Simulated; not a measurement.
# CrS2Li, PBEsol: a self-consistent calculation at fixed positions

Program: an electronic-structure code (development build), plane waves with its own PAW datasets. The cell is strained, with displaced atoms. It was generated, and needn't be a real material.

## Input

Lengths are in Å, energies in eV and positions fractional. Keys for the starting density, mixing and convergence are left out.

```yaml
crystal:
  lattice:
    - [1.671389, 2.908883, 0.006458]
    - [-1.691017, 2.920215, 0.02428]
    - [-0.031044, 0.030912, 5.926345]
  atoms:
    - { symbol: Cr, position: [0.995434, 0.988097, 0.005438], spin: 3, spin_axis: [1.0, 0.0, 0.0] }
    - { symbol: S, position: [0.318859, 0.304654, 0.207741] }
    - { symbol: S, position: [0.657917, 0.615088, 0.764761] }
    - { symbol: Li, position: [0.135851, 0.955569, 0.481981] }
kpoints:
  mp_grid: { grid: [6, 6, 3], shift: [0.0, 0.0, 0.0] }
magnetization:
  noncollinear: true
  spin_orbit: false
  spin_spiral: { q: [-0.402, 0.075, -0.225] }
scf:
  occupations: { method: fermi_dirac, width: 0.0453 }
hamiltonian:
  pseudopotentials: { kind: paw }
  xc: pbesol
basis:
  ecutwfc: 420
```

## Result

- Free energy: -5325.7137 eV per cell, -1331.4284 eV per atom (its zero depends on the PAW datasets)
- Energy extrapolated to zero smearing: -5325.7137 eV per cell
- Valence electrons: 29
- k-points at the start of the run: 56
- Spin: spinor wavefunctions

Electrons near each atom are the smooth valence density's integral over a sphere (radii in Å: Cr 1.40, S 1.32, Li 1.40). The spheres may overlap, only waves up to 11 Å⁻¹ are summed, and the values aren't ionic charges. The spin moments are the program's own, under a smooth weight round each atom that overlaps its neighbours', so an atom can show some of a neighbour's spin and they needn't add up to the total. Each is in the spiral's frame at its atom.

| Atom | Electrons | Spin moment (x, y, z), μB |
|---|---|---|
| Cr 1 | 13.78 | 2.32, 0.00, 0.00 |
| S 2 | 5.62 | 0.04, 0.04, 0.00 |
| S 3 | 5.46 | -0.01, -0.02, 0.00 |
| Li 4 | 3.06 | 0.01, 0.00, 0.00 |

Long-wave Fourier components of the smooth valence density, as the integral over the cell of the density times exp(-iG·r), in electrons:

| h k l | d, Å | Re | Im |
|---|---|---|---|
| 0 0 1 | 5.926 | 11.6 | -0.53 |
| 0 0 2 | 2.963 | 6.25 | -1.07 |
| 0 1 0 | 2.921 | 8.20 | 0.46 |
| 1 1 0 | 2.914 | 8.50 | -0.79 |
| 1 0 0 | 2.904 | 7.95 | -1.34 |
| 0 1 1 | 2.635 | 3.39 | -1.60 |
| 1 1 1 | 2.626 | 9.92 | 2.67 |
| 1 0 -1 | 2.612 | 10.6 | 1.95 |
| 0 1 -1 | 2.605 | 9.54 | 1.10 |
| 1 1 -1 | 2.604 | 3.36 | 1.34 |
| 1 0 1 | 2.604 | 3.50 | 0.51 |
| 0 1 2 | 2.095 | 8.67 | 0.95 |
| 1 1 2 | 2.089 | 9.59 | 0.37 |
| 1 0 -2 | 2.078 | 8.96 | -0.81 |

This state isn't known to be the ground state.
